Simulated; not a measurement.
# P10C2, a composed functional: a self-consistent calculation at fixed positions

Program: an electronic-structure code (development build), plane waves with its own PAW datasets. The cell is a known structure type with other elements put in, at an estimated volume. It was generated, and needn't be a real material.

## Input

Lengths are in Å, energies in eV and positions fractional. Keys for the starting density, mixing and convergence are left out.

```yaml
crystal:
  lattice:
    - [4.610206, 0.0, 0.0]
    - [0.0, 8.836852, 0.0]
    - [-1.094176, 0.0, 4.903096]
  atoms:
    - { symbol: P, position: [0.2805, 0.25, 0.8989] }
    - { symbol: P, position: [0.7195, 0.75, 0.1011] }
    - { symbol: P, position: [0.3824, 0.5912, 0.0435] }
    - { symbol: P, position: [0.6176, 0.0912, 0.9565] }
    - { symbol: P, position: [0.6176, 0.4088, 0.9565] }
    - { symbol: P, position: [0.3824, 0.9088, 0.0435] }
    - { symbol: P, position: [0.2868, 0.5308, 0.4029] }
    - { symbol: P, position: [0.7132, 0.0308, 0.5971] }
    - { symbol: P, position: [0.7132, 0.4692, 0.5971] }
    - { symbol: P, position: [0.2868, 0.9692, 0.4029] }
    - { symbol: C, position: [0.0096, 0.25, 0.351] }
    - { symbol: C, position: [0.9904, 0.75, 0.649] }
kpoints:
  mp_grid: { grid: [4, 2, 4], shift: [0.0, 0.0, 0.0] }
magnetization:
  spin_polarized: false
scf:
  occupations: { method: fermi_dirac }
  lower_state_search: "off"
hamiltonian:
  pseudopotentials: { kind: paw }
  xc: { exchange: { b88: 0.49, rpw86: 0.51 }, correlation: lda }
basis:
  ecutwfc: 420
```

## Result

- Free energy: -8291.9491 eV per cell, -690.9958 eV per atom (its zero depends on the PAW datasets)
- Energy extrapolated to zero smearing: -8291.8592 eV per cell
- Valence electrons: 58
- k-points at the start of the run: 20
- Spin: not polarised

Electrons near each atom are the smooth valence density's integral over a sphere (radii in Å: P 1.39, C 1.06). The spheres may overlap, only waves up to 11 Å⁻¹ are summed, and the values aren't ionic charges.

| Atom | Electrons |
|---|---|
| P 1 | 4.88 |
| P 2 | 4.88 |
| P 3 | 5.42 |
| P 4 | 5.42 |
| P 5 | 5.42 |
| P 6 | 5.42 |
| P 7 | 4.93 |
| P 8 | 4.93 |
| P 9 | 4.93 |
| P 10 | 4.93 |
| C 11 | 3.03 |
| C 12 | 3.03 |

Long-wave Fourier components of the smooth valence density, as its integral over the cell times exp(-iG·r), in electrons:

| h k l | d, Å | Re | Im |
|---|---|---|---|
| 0 0 1 | 4.903 | 3.42 | 0.00 |
| 1 0 0 | 4.500 | -7.32 | 0.00 |
| 0 2 0 | 4.418 | 4.24 | 0.00 |
| 0 1 1 | 4.287 | 1.73 | 0.00 |
| 0 1 -1 | 4.287 | -1.73 | 0.00 |
| 1 1 0 | 4.010 | 0.32 | 0.00 |
| 1 -1 0 | 4.010 | -0.32 | 0.00 |
| 1 0 -1 | 3.747 | -4.62 | 0.00 |
| 1 1 -1 | 3.449 | 4.30 | 0.00 |
| 1 -1 -1 | 3.449 | -4.30 | 0.00 |
| 0 2 1 | 3.282 | -3.62 | 0.00 |
| 0 2 -1 | 3.282 | -3.62 | 0.00 |
| 1 2 0 | 3.153 | -8.09 | 0.00 |
| 1 -2 0 | 3.153 | -8.09 | 0.00 |

This state isn't known to be the ground state.
